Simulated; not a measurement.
# F4P2N2, a composed functional: a self-consistent calculation at fixed positions

Program: an electronic-structure code (development build), plane waves with its own PAW datasets. The cell is strained, with displaced atoms. It was generated, and needn't be a real material.

## Input

Lengths are in Å, energies in eV and positions fractional. Keys for the starting density, mixing and convergence are left out.

```yaml
crystal:
  lattice:
    - [4.299607, 2.68908, -0.047223]
    - [4.298281, -2.68694, -0.107287]
    - [0.086412, -0.054259, -4.785548]
  atoms:
    - { symbol: F, position: [0.432006, 0.819453, 0.928076] }
    - { symbol: F, position: [0.581156, 0.17386, 0.43678] }
    - { symbol: F, position: [0.177592, 0.579454, 0.931908] }
    - { symbol: F, position: [0.823953, 0.423866, 0.42204] }
    - { symbol: P, position: [0.126735, 0.871175, 0.007083] }
    - { symbol: P, position: [0.879311, 0.138385, 0.499779] }
    - { symbol: "N", position: [0.912069, 0.082517, 0.796428] }
    - { symbol: "N", position: [0.093577, 0.90974, 0.299585] }
kpoints:
  mp_grid: { grid: [4, 4, 4], shift: [0.0, 0.5, 0.5] }
magnetization:
  spin_polarized: false
scf:
  occupations: { method: fermi_dirac, width: 0.0203 }
  lower_state_search: "off"
hamiltonian:
  pseudopotentials: { kind: paw }
  xc: { exchange: { rpbe: 0.61, slater: 0.39 }, correlation: lyp }
basis:
  ecutwfc: 420
```

## Result

- Free energy: -5444.8562 eV per cell, -680.6070 eV per atom (its zero depends on the PAW datasets)
- Energy extrapolated to zero smearing: -5444.8562 eV per cell
- Valence electrons: 48
- k-points at the start of the run: 32
- Spin: not polarised

Electrons near each atom are the smooth valence density's integral over a sphere (radii in Å: F 0.96, P 1.39, N 1.02). The spheres may overlap, only waves up to 11 Å⁻¹ are summed, and the values aren't ionic charges.

| Atom | Electrons |
|---|---|
| F 1 | 6.89 |
| F 2 | 6.91 |
| F 3 | 6.94 |
| F 4 | 6.99 |
| P 5 | 11.28 |
| P 6 | 11.68 |
| N 7 | 5.74 |
| N 8 | 5.70 |

Long-wave Fourier components of the smooth valence density, as its integral over the cell times exp(-iG·r), in electrons:

| h k l | d, Å | Re | Im |
|---|---|---|---|
| 0 0 1 | 4.782 | -0.02 | -0.11 |
| 1 0 0 | 4.559 | 5.79 | 0.21 |
| 0 1 0 | 4.555 | 5.85 | 0.32 |
| 1 1 0 | 4.297 | 14.5 | -0.17 |
| 0 1 1 | 3.363 | -2.98 | 16.1 |
| 1 0 1 | 3.300 | 2.41 | -15.5 |
| 1 0 -1 | 3.300 | -2.67 | -14.6 |
| 1 1 1 | 3.255 | -0.65 | -0.01 |
| 0 1 -1 | 3.237 | 2.36 | 14.9 |
| 1 1 -1 | 3.140 | 0.40 | 0.12 |
| 1 -1 0 | 2.688 | -13.6 | 0.36 |
| 2 1 0 | 2.529 | 11.1 | -0.06 |
| 1 2 0 | 2.527 | 10.7 | 0.16 |
| 0 0 2 | 2.391 | 8.65 | 17.6 |

This state isn't known to be the ground state.
